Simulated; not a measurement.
# Cu2Sc2O4, r2SCAN +U: a self-consistent calculation at fixed positions

Program: an electronic-structure code (development build), plane waves with its own PAW datasets. The cell matches entry 4000162 of the Crystallography Open Database, at 1.008 times its volume per atom.

## Input

Lengths are in Å, energies in eV and positions fractional. Keys for the starting density, mixing and convergence are left out.

```yaml
crystal:
  lattice:
    - [3.22624333, 0.0, 0.0]
    - [-1.61312167, 2.79400572, 0.0]
    - [0.0, 0.0, 11.43350481]
  atoms:
    - { symbol: Cu, position: [0.3333, 0.6667, 0.25] }
    - { symbol: Cu, position: [0.6666, 0.3333, 0.75] }
    - { symbol: Sc, position: [0.0, 0.0, 0.0] }
    - { symbol: Sc, position: [0.0, 0.0, 0.5] }
    - { symbol: O, position: [0.3333, 0.6667, 0.08953] }
    - { symbol: O, position: [0.6666, 0.3333, 0.58953] }
    - { symbol: O, position: [0.3333, 0.6667, 0.41047] }
    - { symbol: O, position: [0.6667, 0.3334, 0.91047] }
kpoints:
  mp_grid: { grid: [6, 6, 2], shift: [0.0, 0.0, 0.0] }
magnetization:
  spin_polarized: false
scf:
  occupations: { method: fermi_dirac }
hamiltonian:
  pseudopotentials: { kind: paw }
  xc: r2scan
  hubbard:
    projectors: all-electron-ortho-atomic
    sites: [{ species: Cu, l: d, u_eff: 5.42 }]
basis:
  ecutwfc: 500
```

## Result

- Free energy: -19826.9489 eV per cell, -2478.3686 eV per atom (its zero depends on the PAW datasets)
- Energy extrapolated to zero smearing: -19826.9489 eV per cell
- Valence electrons: 84
- k-points at the start of the run: 40
- Spin: not polarised

Electrons near each atom are the smooth valence density's integral over a sphere (radii in Å: Cu 1.40, Sc 1.40, O 0.95). The spheres may overlap, only waves up to 11 Å⁻¹ are summed, and the values aren't ionic charges.

| Atom | Electrons |
|---|---|
| Cu 1 | 19.04 |
| Cu 2 | 19.04 |
| Sc 3 | 9.89 |
| Sc 4 | 9.89 |
| O 5 | 5.80 |
| O 6 | 5.80 |
| O 7 | 5.80 |
| O 8 | 5.80 |

Eigenvalues of the Hubbard occupation matrices (for one spin):

- Cu 1 3d: 0.89 1.00 1.00 1.00 1.00
- Cu 2 3d: 0.89 1.00 1.00 1.00 1.00

Long-wave Fourier components of the smooth valence density, as its integral over the cell times exp(-iG·r), in electrons:

| h k l | d, Å | Re | Im |
|---|---|---|---|
| 0 0 2 | 5.717 | -7.17 | 0.00 |
| 0 0 4 | 2.858 | 29.7 | 0.00 |
| 1 -1 0 | 2.794 | -11.0 | -0.01 |
| 1 0 0 | 2.794 | -11.0 | -0.01 |
| 0 1 0 | 2.794 | -11.0 | 0.00 |
| 1 -1 1 | 2.714 | 31.9 | 0.01 |
| 1 -1 -1 | 2.714 | -31.9 | -0.01 |
| 1 0 1 | 2.714 | -31.9 | -0.01 |
| 1 0 -1 | 2.714 | 31.9 | 0.01 |
| 0 1 1 | 2.714 | 31.9 | 0.00 |
| 0 1 -1 | 2.714 | -31.9 | 0.00 |
| 1 -1 2 | 2.510 | 20.6 | 0.00 |
| 1 -1 -2 | 2.510 | 20.6 | 0.00 |
| 1 0 2 | 2.510 | 20.6 | 0.01 |

This state isn't known to be the ground state.
